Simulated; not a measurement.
# Ni3In, r2SCAN: a self-consistent calculation at fixed positions

Program: an electronic-structure code (development build), plane waves with its own PAW datasets. The cell is a known structure type with other elements put in, then strained and with its atoms displaced. It was generated, and needn't be a real material.

## Input

Lengths are in Å, energies in eV and positions fractional. Keys for the starting density, mixing and convergence are left out.

```yaml
crystal:
  lattice:
    - [-0.018978, 3.003931, 3.004988]
    - [2.981398, 0.002315, 2.983694]
    - [2.990926, 2.992165, -0.007212]
  atoms:
    - { symbol: Ni, position: [0.499554, 0.498268, 0.463049] }
    - { symbol: Ni, position: [0.306761, 0.265021, 0.18812] }
    - { symbol: Ni, position: [0.76347, 0.725626, 0.747399] }
    - { symbol: In, position: [0.998839, 0.071715, 0.93731] }
kpoints:
  mp_grid: { grid: [5, 5, 5], shift: [0.5, 0.5, 0.5] }
magnetization:
  spin_polarized: false
scf:
  occupations: { method: fermi_dirac, width: 0.0121 }
  lower_state_search: "off"
hamiltonian:
  pseudopotentials: { kind: paw }
  xc: r2scan
basis:
  ecutwfc: 500
```

## Result

- Free energy: -23146.9908 eV per cell, -5786.7477 eV per atom (its zero depends on the PAW datasets)
- Energy extrapolated to zero smearing: -23146.9898 eV per cell
- Valence electrons: 67
- k-points at the start of the run: 63
- Spin: not polarised

Electrons near each atom are the smooth valence density's integral over a sphere (radii in Å: Ni 1.38, In 1.40). The spheres may overlap, only waves up to 11 Å⁻¹ are summed, and the values aren't ionic charges.

| Atom | Electrons |
|---|---|
| Ni 1 | 17.69 |
| Ni 2 | 17.78 |
| Ni 3 | 17.85 |
| In 4 | 11.86 |

Long-wave Fourier components of the smooth valence density, as the integral over the cell of the density times exp(-iG·r), in electrons:

| h k l | d, Å | Re | Im |
|---|---|---|---|
| 1 0 0 | 3.481 | -9.91 | 0.90 |
| 0 0 1 | 3.462 | -1.00 | 1.01 |
| 1 1 1 | 3.451 | -3.47 | -3.93 |
| 0 1 0 | 3.448 | -10.5 | -3.96 |
| 1 1 0 | 2.998 | -5.43 | 1.96 |
| 1 0 1 | 2.997 | -7.04 | 6.67 |
| 0 1 1 | 2.995 | -5.73 | -3.43 |
| 1 0 -1 | 2.129 | 34.6 | -13.0 |
| 2 1 1 | 2.124 | 36.9 | -1.98 |
| 1 -1 0 | 2.122 | 36.9 | -3.28 |
| 1 1 2 | 2.115 | 35.9 | 11.4 |
| 0 1 -1 | 2.115 | 34.7 | -9.82 |
| 1 2 1 | 2.109 | 36.5 | 1.23 |
| 2 1 0 | 1.815 | 0.90 | -4.91 |

This state isn't known to be the ground state. Spin polarisation was switched off, and a magnetic state may lie much lower.
